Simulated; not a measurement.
# Sn2P2O6H2, r2SCAN: a self-consistent calculation at fixed positions

Program: an electronic-structure code (development build), plane waves with its own PAW datasets. The cell is disordered. It was generated, and needn't be a real material.

## Input

Lengths are in Å, energies in eV and positions fractional. Keys for the starting density, mixing and convergence are left out.

```yaml
crystal:
  lattice:
    - [5.960064, 0.258302, 0.614775]
    - [-0.535183, 6.256992, -1.044813]
    - [-0.148265, 0.889839, 4.897657]
  atoms:
    - { symbol: Sn, position: [0.746256, 0.529459, 0.957854] }
    - { symbol: Sn, position: [0.824132, 0.028454, 0.735781] }
    - { symbol: P, position: [0.283735, 0.700949, 0.84872] }
    - { symbol: P, position: [0.404488, 0.270571, 0.640838] }
    - { symbol: O, position: [0.965012, 0.251086, 0.264935] }
    - { symbol: O, position: [0.301267, 0.848736, 0.373127] }
    - { symbol: O, position: [0.199522, 0.060565, 0.026055] }
    - { symbol: O, position: [0.524203, 0.16167, 0.168295] }
    - { symbol: O, position: [0.25277, 0.482509, 0.276428] }
    - { symbol: O, position: [0.954085, 0.840989, 0.251222] }
    - { symbol: H, position: [0.140383, 0.369911, 0.951452] }
    - { symbol: H, position: [0.553697, 0.866342, 0.103472] }
kpoints:
  mp_grid: { grid: [3, 3, 4], shift: [0.0, 0.0, 0.0] }
magnetization:
  spin_polarized: false
scf:
  occupations: { method: fermi_dirac }
  lower_state_search: "off"
hamiltonian:
  pseudopotentials: { kind: paw }
  xc: r2scan
basis:
  ecutwfc: 500
```

## Result

- Free energy: -17008.2213 eV per cell, -1417.3518 eV per atom (its zero depends on the PAW datasets)
- Energy extrapolated to zero smearing: -17008.0656 eV per cell
- Valence electrons: 76
- k-points at the start of the run: 19
- Spin: not polarised

Electrons near each atom are the smooth valence density's integral over a sphere (radii in Å: Sn 1.40, P 1.39, O 0.95, H 0.66). The spheres may overlap, only waves up to 11 Å⁻¹ are summed, and the values aren't ionic charges.

| Atom | Electrons |
|---|---|
| Sn 1 | 11.85 |
| Sn 2 | 11.79 |
| P 3 | 3.71 |
| P 4 | 3.71 |
| O 5 | 5.25 |
| O 6 | 5.21 |
| O 7 | 5.22 |
| O 8 | 5.28 |
| O 9 | 5.23 |
| O 10 | 5.26 |
| H 11 | 0.42 |
| H 12 | 0.42 |

Long-wave Fourier components of the smooth valence density, as its integral over the cell times exp(-iG·r), in electrons:

| h k l | d, Å | Re | Im |
|---|---|---|---|
| 0 1 0 | 6.354 | 7.19 | -3.84 |
| 1 0 0 | 5.968 | 6.06 | 3.55 |
| 0 0 1 | 4.963 | 13.5 | -6.94 |
| 1 -1 0 | 4.485 | 2.66 | -2.16 |
| 1 1 0 | 4.226 | 7.30 | 1.17 |
| 1 0 1 | 3.976 | -13.8 | 5.81 |
| 0 1 1 | 3.953 | -6.51 | 1.29 |
| 0 1 -1 | 3.872 | -4.94 | -4.15 |
| 1 0 -1 | 3.674 | 13.2 | 8.91 |
| 1 -1 1 | 3.405 | -0.02 | -6.95 |
| 1 1 1 | 3.337 | -5.78 | -6.51 |
| 1 -1 -1 | 3.256 | 8.31 | -16.7 |
| 0 2 0 | 3.177 | 10.2 | -3.18 |
| 1 1 -1 | 3.111 | -2.93 | -13.2 |

This state isn't known to be the ground state.
